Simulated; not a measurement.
# H8W2Cu2, PBE +U: a self-consistent calculation at fixed positions

Program: an electronic-structure code (development build), plane waves with its own PAW datasets. The cell is a known structure type with other elements put in, at an estimated volume. It was generated, and needn't be a real material.

## Input

Lengths are in Å, energies in eV and positions fractional. Keys for the starting density, mixing and convergence are left out.

```yaml
crystal:
  lattice:
    - [3.32329811, 3.05527881, 0.0]
    - [3.32329811, -3.05527881, 0.0]
    - [0.0, 0.0, -6.66712994]
  atoms:
    - { symbol: H, position: [0.1744, 0.1998, 0.75] }
    - { symbol: H, position: [0.8256, 0.8002, 0.25] }
    - { symbol: H, position: [0.1998, 0.1744, 0.25] }
    - { symbol: H, position: [0.8002, 0.8256, 0.75] }
    - { symbol: H, position: [0.6911, 0.3089, 0.572] }
    - { symbol: H, position: [0.3089, 0.6911, 0.072] }
    - { symbol: H, position: [0.3089, 0.6911, 0.428] }
    - { symbol: H, position: [0.6911, 0.3089, 0.928] }
    - { symbol: W, position: [0.3534, 0.6466, 0.75], spin: 1.0 }
    - { symbol: W, position: [0.6466, 0.3534, 0.25], spin: -1.0 }
    - { symbol: Cu, position: [0.839, 0.161, 0.75], spin: 1.0 }
    - { symbol: Cu, position: [0.161, 0.839, 0.25], spin: -1.0 }
kpoints:
  mp_grid: { grid: [4, 4, 3], shift: [0.0, 0.0, 0.5] }
magnetization:
  spin_polarized: true
scf:
  occupations: { method: fermi_dirac }
  lower_state_search: "off"
hamiltonian:
  pseudopotentials: { kind: paw }
  xc: pbe
  hubbard:
    projectors: all-electron-ortho-atomic
    sites:
      - { species: Cu, l: d, u_eff: 1.41 }
      - { species: W, l: d, u_eff: 2.5 }
total_charge: 2
basis:
  ecutwfc: 420
```

## Result

- Free energy: -34144.4795 eV per cell, -2845.3733 eV per atom (its zero depends on the PAW datasets)
- Energy extrapolated to zero smearing: -34144.4347 eV per cell
- Valence electrons: 72
- k-points at the start of the run: 14
- Spin: collinear
- Total spin moment of the cell: about 0.0 μB

Electrons near each atom are the smooth valence density's integral over a sphere (radii in Å: H 0.66, W 1.40, Cu 1.40). The spheres may overlap, only waves up to 11 Å⁻¹ are summed, and the values aren't ionic charges. The spin moments are the program's own, from other spheres that don't overlap.

| Atom | Electrons | Spin moment, μB |
|---|---|---|
| H 1 | 0.63 | -0.07 |
| H 2 | 0.63 | 0.07 |
| H 3 | 0.63 | 0.07 |
| H 4 | 0.63 | -0.07 |
| H 5 | 0.66 | -0.02 |
| H 6 | 0.66 | 0.02 |
| H 7 | 0.66 | 0.02 |
| H 8 | 0.66 | -0.02 |
| W 9 | 11.48 | 1.55 |
| W 10 | 11.48 | -1.55 |
| Cu 11 | 18.96 | -0.12 |
| Cu 12 | 18.96 | 0.12 |

Long-wave Fourier components of the smooth valence density, as its integral over the cell times exp(-iG·r), in electrons:

| h k l | d, Å | Re | Im |
|---|---|---|---|
| 0 1 0 | 4.498 | 5.62 | 0.00 |
| 1 0 0 | 4.498 | 5.62 | 0.00 |
| 0 1 1 | 3.729 | 14.1 | 0.00 |
| 0 1 -1 | 3.729 | -14.1 | 0.00 |
| 1 0 1 | 3.729 | -14.1 | 0.00 |
| 1 0 -1 | 3.729 | 14.1 | 0.00 |
| 0 0 2 | 3.334 | -47.2 | 0.00 |
| 1 1 0 | 3.323 | 46.6 | 0.00 |
| 1 -1 0 | 3.055 | -15.8 | 0.00 |
| 1 -1 1 | 2.777 | -37.4 | 0.00 |
| 1 -1 -1 | 2.777 | 37.4 | 0.00 |
| 0 1 2 | 2.678 | -8.38 | 0.00 |
| 0 1 -2 | 2.678 | -8.38 | 0.00 |
| 1 0 2 | 2.678 | -8.38 | 0.00 |

This state isn't known to be the ground state.
